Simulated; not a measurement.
# SbF2, LC-ωPBE: a self-consistent calculation at fixed positions

Program: an electronic-structure code (development build), plane waves with its own PAW datasets. The system is an isolated atom, molecule or cluster in a periodic box.

## Input

Lengths are in Å, energies in eV and positions fractional. Keys for the starting density, mixing and convergence are left out.

```yaml
crystal:
  lattice:
    - [13.241259, 0.0, 0.0]
    - [0.0, 14.745965, 0.0]
    - [0.0, 0.0, 12.142512]
  atoms:
    - { symbol: Sb, position: [0.495848042, 0.497350433, 0.501022677] }
    - { symbol: F, position: [0.430112396, 0.613777068, 0.530967759] }
    - { symbol: F, position: [0.569887604, 0.386222932, 0.469032241] }
kpoints:
  mp_grid: { grid: [1, 1, 1], shift: [0, 0, 0] }
magnetization:
  spin_polarized: false
scf:
  occupations: { method: fermi_dirac, width: 0.0284 }
hamiltonian:
  pseudopotentials: { kind: paw }
  xc: lc_wpbe
total_charge: 1
basis:
  ecutwfc: 420
```

## Result

- Free energy: -8091.0757 eV per cell, -2697.0252 eV per atom (its zero depends on the PAW datasets)
- Valence electrons: 28
- k-points at the start of the run: 1
- Spin: not polarised

Electrons near each atom are the smooth valence density's integral over a sphere (radii in Å: Sb 1.40, F 0.96). The spheres may overlap, only waves up to 11 Å⁻¹ are summed, and the values aren't ionic charges.

| Atom | Electrons |
|---|---|
| Sb 1 | 12.78 |
| F 2 | 6.66 |
| F 3 | 6.66 |

Long-wave Fourier components of the smooth valence density, as its integral over the cell times exp(-iG·r), in electrons:

| h k l | d, Å | Re | Im |
|---|---|---|---|
| 0 1 0 | 14.746 | -24.0 | -0.22 |
| 1 0 0 | 13.241 | -26.1 | -0.35 |
| 0 0 1 | 12.143 | -27.1 | 0.09 |
| 1 1 0 | 9.852 | 26.5 | 0.56 |
| 1 -1 0 | 9.852 | 18.5 | 0.13 |
| 0 1 1 | 9.374 | 21.4 | 0.13 |
| 0 1 -1 | 9.374 | 25.0 | 0.30 |
| 1 0 1 | 8.949 | 26.4 | 0.26 |
| 1 0 -1 | 8.949 | 24.1 | 0.43 |
| 1 1 1 | 7.651 | -24.9 | -0.46 |
| 1 1 -1 | 7.651 | -26.3 | -0.63 |
| 1 -1 1 | 7.651 | -20.4 | -0.04 |
| 1 -1 -1 | 7.651 | -15.5 | -0.21 |
| 0 2 0 | 7.373 | 14.3 | 0.42 |

This state isn't known to be the ground state.
